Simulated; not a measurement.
# Li3Sb, a composed functional: a self-consistent calculation at fixed positions

Program: an electronic-structure code (development build), plane waves with its own PAW datasets. The cell is strained, with displaced atoms. It was generated, and needn't be a real material.

## Input

Lengths are in Å, energies in eV and positions fractional. Keys for the starting density, mixing and convergence are left out.

```yaml
crystal:
  lattice:
    - [-0.001604, 3.466377, 3.308567]
    - [3.367293, 0.10607, 3.200892]
    - [3.302366, 3.293775, 0.170997]
  atoms:
    - { symbol: Li, position: [0.516952, 0.50522, 0.494943] }
    - { symbol: Li, position: [0.257923, 0.164529, 0.280298] }
    - { symbol: Li, position: [0.73625, 0.735446, 0.744511] }
    - { symbol: Sb, position: [0.007021, 0.941323, 0.994947] }
kpoints:
  mp_grid: { grid: [3, 3, 3], shift: [0, 0, 0] }
magnetization:
  spin_polarized: false
scf:
  occupations: { method: fermi_dirac }
hamiltonian:
  pseudopotentials: { kind: paw }
  xc:
    exchange: pbe
    correlation: pbe
    exx: { coeff: 0.2, omega: 0.205 }
basis:
  ecutwfc: 420
```

## Result

The hybrid ran on the mesh above. Its free energy and density were then corrected to a 5×5×5 mesh, by adding the change that a PBE run showed between the two meshes.

- Free energy: -7104.6815 eV per cell, -1776.1704 eV per atom (its zero depends on the PAW datasets)
- Valence electrons: 24
- k-points at the start of the run: 14
- Spin: not polarised

Electrons near each atom are the smooth valence density's integral over a sphere (radii in Å: Li 1.40, Sb 1.40). The spheres may overlap, only waves up to 11 Å⁻¹ are summed, and the values aren't ionic charges.

| Atom | Electrons |
|---|---|
| Li 1 | 2.54 |
| Li 2 | 2.79 |
| Li 3 | 2.75 |
| Sb 4 | 13.24 |

Long-wave Fourier components of the smooth valence density, as its integral over the cell times exp(-iG·r), in electrons:

| h k l | d, Å | Re | Im |
|---|---|---|---|
| 1 1 1 | 3.889 | 7.91 | 4.00 |
| 1 0 0 | 3.888 | 8.47 | -0.26 |
| 0 1 0 | 3.717 | 8.63 | 4.16 |
| 0 0 1 | 3.621 | 7.82 | 0.30 |
| 0 1 1 | 3.335 | 7.06 | 2.85 |
| 1 0 1 | 3.317 | 7.74 | -0.03 |
| 1 1 0 | 3.160 | 7.06 | 1.45 |
| 2 1 1 | 2.393 | 11.5 | 2.70 |
| 1 -1 0 | 2.377 | 11.1 | -3.85 |
| 1 1 2 | 2.327 | 11.1 | 3.02 |
| 1 2 1 | 2.318 | 9.32 | 5.98 |
| 1 0 -1 | 2.270 | 11.4 | -0.42 |
| 0 1 -1 | 2.196 | 10.3 | 3.13 |
| 2 0 1 | 2.051 | 5.20 | -0.09 |

This state isn't known to be the ground state.
